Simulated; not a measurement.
# Te6Zr2, r2SCAN: a self-consistent calculation at fixed positions

Program: an electronic-structure code (development build), plane waves with its own PAW datasets. The cell is strained, with displaced atoms. It was generated, and needn't be a real material.

## Input

Lengths are in Å, energies in eV and positions fractional. Keys for the starting density, mixing and convergence are left out.

```yaml
crystal:
  lattice:
    - [5.975215, 0.099908, -0.080752]
    - [0.066546, 3.973463, 0.032025]
    - [-1.550086, 0.057998, 9.982769]
  atoms:
    - { symbol: Te, position: [0.757217, 0.270778, 0.551117] }
    - { symbol: Te, position: [0.268161, 0.712575, 0.445192] }
    - { symbol: Te, position: [0.434426, 0.223404, 0.167024] }
    - { symbol: Te, position: [0.564746, 0.742652, 0.830467] }
    - { symbol: Te, position: [0.900803, 0.225966, 0.16153] }
    - { symbol: Te, position: [0.088725, 0.803433, 0.833778] }
    - { symbol: Zr, position: [0.288973, 0.229838, 0.668073] }
    - { symbol: Zr, position: [0.718046, 0.78057, 0.330385] }
kpoints:
  mp_grid: { grid: [3, 5, 2], shift: [0.5, 0.0, 0.0] }
magnetization:
  spin_polarized: false
scf:
  occupations: { method: fermi_dirac }
  lower_state_search: "off"
hamiltonian:
  pseudopotentials: { kind: paw }
  xc: r2scan
basis:
  ecutwfc: 500
```

## Result

- Free energy: -50364.9563 eV per cell, -6295.6195 eV per atom (its zero depends on the PAW datasets)
- Energy extrapolated to zero smearing: -50364.8942 eV per cell
- Valence electrons: 120
- k-points at the start of the run: 16
- Spin: not polarised

Electrons near each atom are the smooth valence density's integral over a sphere (radii in Å: Te 1.40, Zr 1.40). The spheres may overlap, only waves up to 11 Å⁻¹ are summed, and the values aren't ionic charges.

| Atom | Electrons |
|---|---|
| Te 1 | 14.17 |
| Te 2 | 14.16 |
| Te 3 | 14.17 |
| Te 4 | 14.16 |
| Te 5 | 14.15 |
| Te 6 | 14.13 |
| Zr 7 | 9.92 |
| Zr 8 | 9.94 |

Long-wave Fourier components of the smooth valence density, as the integral over the cell of the density times exp(-iG·r), in electrons:

| h k l | d, Å | Re | Im |
|---|---|---|---|
| 0 0 1 | 9.960 | -8.97 | -0.03 |
| 1 0 0 | 5.889 | -7.56 | 0.85 |
| 1 0 -1 | 5.487 | -8.42 | -0.51 |
| 0 0 2 | 4.980 | -14.4 | -0.17 |
| 1 0 1 | 4.734 | 11.8 | 1.08 |
| 1 0 -2 | 4.161 | -1.75 | 0.77 |
| 0 1 0 | 3.971 | 5.18 | -0.64 |
| 0 1 1 | 3.711 | -11.7 | -0.53 |
| 0 1 -1 | 3.668 | 23.6 | 0.10 |
| 1 0 2 | 3.523 | 7.80 | -0.41 |
| 1 1 0 | 3.349 | 13.2 | -1.75 |
| 0 0 3 | 3.320 | -38.6 | -1.57 |
| 1 1 -1 | 3.254 | -13.7 | -3.09 |
| 1 -1 0 | 3.240 | -7.70 | 1.17 |

This state isn't known to be the ground state.
